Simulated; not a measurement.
# SiRb2S6, PBE: a self-consistent calculation at fixed positions

Program: an electronic-structure code (development build), plane waves with its own PAW datasets. The cell is a known structure type with other elements put in, then strained and with its atoms displaced. It was generated, and needn't be a real material.

## Input

Lengths are in Å, energies in eV and positions fractional. Keys for the starting density, mixing and convergence are left out.

```yaml
crystal:
  lattice:
    - [0.038299, 5.027984, 5.006864]
    - [5.050653, -0.012714, 5.057878]
    - [4.994317, 5.022662, 0.043622]
  atoms:
    - { symbol: Si, position: [0.019113, 0.986748, 0.983924] }
    - { symbol: Rb, position: [0.231391, 0.252251, 0.250277] }
    - { symbol: Rb, position: [0.751945, 0.748447, 0.753315] }
    - { symbol: S, position: [0.791131, 0.22522, 0.213502] }
    - { symbol: S, position: [0.214985, 0.805724, 0.178306] }
    - { symbol: S, position: [0.20138, 0.794833, 0.790209] }
    - { symbol: S, position: [0.827976, 0.217554, 0.769216] }
    - { symbol: S, position: [0.176262, 0.220481, 0.800311] }
    - { symbol: S, position: [0.746762, 0.804039, 0.226637] }
kpoints:
  mp_grid: { grid: [3, 3, 3], shift: [0.5, 0.5, 0.5] }
magnetization:
  spin_polarized: false
scf:
  occupations: { method: fermi_dirac }
  lower_state_search: "off"
hamiltonian:
  pseudopotentials: { kind: paw }
  xc: pbe
basis:
  ecutwfc: 420
```

## Result

- Free energy: -12582.4772 eV per cell, -1398.0530 eV per atom (its zero depends on the PAW datasets)
- Energy extrapolated to zero smearing: -12582.3884 eV per cell
- Valence electrons: 58
- k-points at the start of the run: 14
- Spin: not polarised

Electrons near each atom are the smooth valence density's integral over a sphere (radii in Å: Si 1.40, Rb 1.40, S 1.32). The spheres may overlap, only waves up to 11 Å⁻¹ are summed, and the values aren't ionic charges.

| Atom | Electrons |
|---|---|
| Si 1 | 5.53 |
| Rb 2 | 7.46 |
| Rb 3 | 7.46 |
| S 4 | 5.07 |
| S 5 | 5.37 |
| S 6 | 5.40 |
| S 7 | 5.29 |
| S 8 | 5.34 |
| S 9 | 5.12 |

Long-wave Fourier components of the smooth valence density, as its integral over the cell times exp(-iG·r), in electrons:

| h k l | d, Å | Re | Im |
|---|---|---|---|
| 0 1 0 | 5.837 | 9.87 | -0.15 |
| 1 1 1 | 5.818 | 9.48 | 0.18 |
| 1 0 0 | 5.758 | 11.7 | -0.10 |
| 0 0 1 | 5.750 | 10.0 | 0.37 |
| 1 0 1 | 5.032 | 0.24 | 0.71 |
| 1 1 0 | 5.010 | -0.56 | -4.26 |
| 0 1 1 | 5.003 | -0.75 | 0.64 |
| 1 2 1 | 3.574 | 6.47 | 0.57 |
| 1 -1 0 | 3.554 | 6.75 | 2.07 |
| 0 1 -1 | 3.553 | 7.08 | 1.03 |
| 2 1 1 | 3.548 | 7.60 | -0.37 |
| 1 1 2 | 3.541 | 6.96 | 0.28 |
| 1 0 -1 | 3.507 | 6.44 | -3.74 |
| 1 -1 1 | 3.041 | 0.39 | -0.12 |

This state isn't known to be the ground state.
